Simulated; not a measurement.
# Be2C2, PBE: a self-consistent calculation at fixed positions

Program: an electronic-structure code (development build), plane waves with its own PAW datasets. The cell is a known structure type with other elements put in, then strained and with its atoms displaced. It was generated, and needn't be a real material.

## Input

Lengths are in Å, energies in eV and positions fractional. Keys for the starting density, mixing and convergence are left out.

```yaml
crystal:
  lattice:
    - [2.784673, -0.049732, -0.031269]
    - [-1.435405, 2.374474, 0.032738]
    - [-0.050778, 0.032072, 4.382051]
  atoms:
    - { symbol: Be, position: [0.297273, 0.66637, 0.991241] }
    - { symbol: Be, position: [0.744014, 0.362836, 0.522396] }
    - { symbol: C, position: [0.320262, 0.627444, 0.377503] }
    - { symbol: C, position: [0.727539, 0.355192, 0.843231] }
kpoints:
  mp_grid: { grid: [7, 8, 4], shift: [0.5, 0.5, 0.0] }
magnetization:
  spin_polarized: false
scf:
  occupations: { method: fermi_dirac }
  lower_state_search: "off"
hamiltonian:
  pseudopotentials: { kind: paw }
  xc: pbe
basis:
  ecutwfc: 420
```

## Result

- Free energy: -678.9154 eV per cell, -169.7289 eV per atom (its zero depends on the PAW datasets)
- Energy extrapolated to zero smearing: -678.8819 eV per cell
- Valence electrons: 12
- k-points at the start of the run: 112
- Spin: not polarised

Electrons near each atom are the smooth valence density's integral over a sphere (radii in Å: Be 1.31, C 1.06). The spheres may overlap, only waves up to 11 Å⁻¹ are summed, and the values aren't ionic charges.

| Atom | Electrons |
|---|---|
| Be 1 | 3.71 |
| Be 2 | 4.42 |
| C 3 | 3.81 |
| C 4 | 4.06 |

Long-wave Fourier components of the smooth valence density, as its integral over the cell times exp(-iG·r), in electrons:

| h k l | d, Å | Re | Im |
|---|---|---|---|
| 0 0 1 | 4.381 | -0.53 | 0.70 |
| 1 -1 0 | 2.433 | -2.53 | 0.28 |
| 1 0 0 | 2.357 | -0.87 | 0.29 |
| 0 1 0 | 2.348 | -2.67 | -0.20 |
| 0 0 2 | 2.190 | -0.20 | 2.74 |
| 1 -1 -1 | 2.151 | -2.07 | -0.64 |
| 1 -1 1 | 2.103 | 1.58 | -1.79 |
| 1 0 -1 | 2.086 | 2.23 | 1.04 |
| 0 1 1 | 2.082 | 1.89 | -1.08 |
| 1 0 1 | 2.066 | -1.66 | 1.52 |
| 0 1 -1 | 2.058 | -1.31 | -0.89 |
| 1 -1 -2 | 1.650 | 0.37 | 0.99 |
| 1 0 -2 | 1.614 | 0.14 | -0.14 |
| 0 1 2 | 1.613 | 0.09 | -0.58 |

This state isn't known to be the ground state.
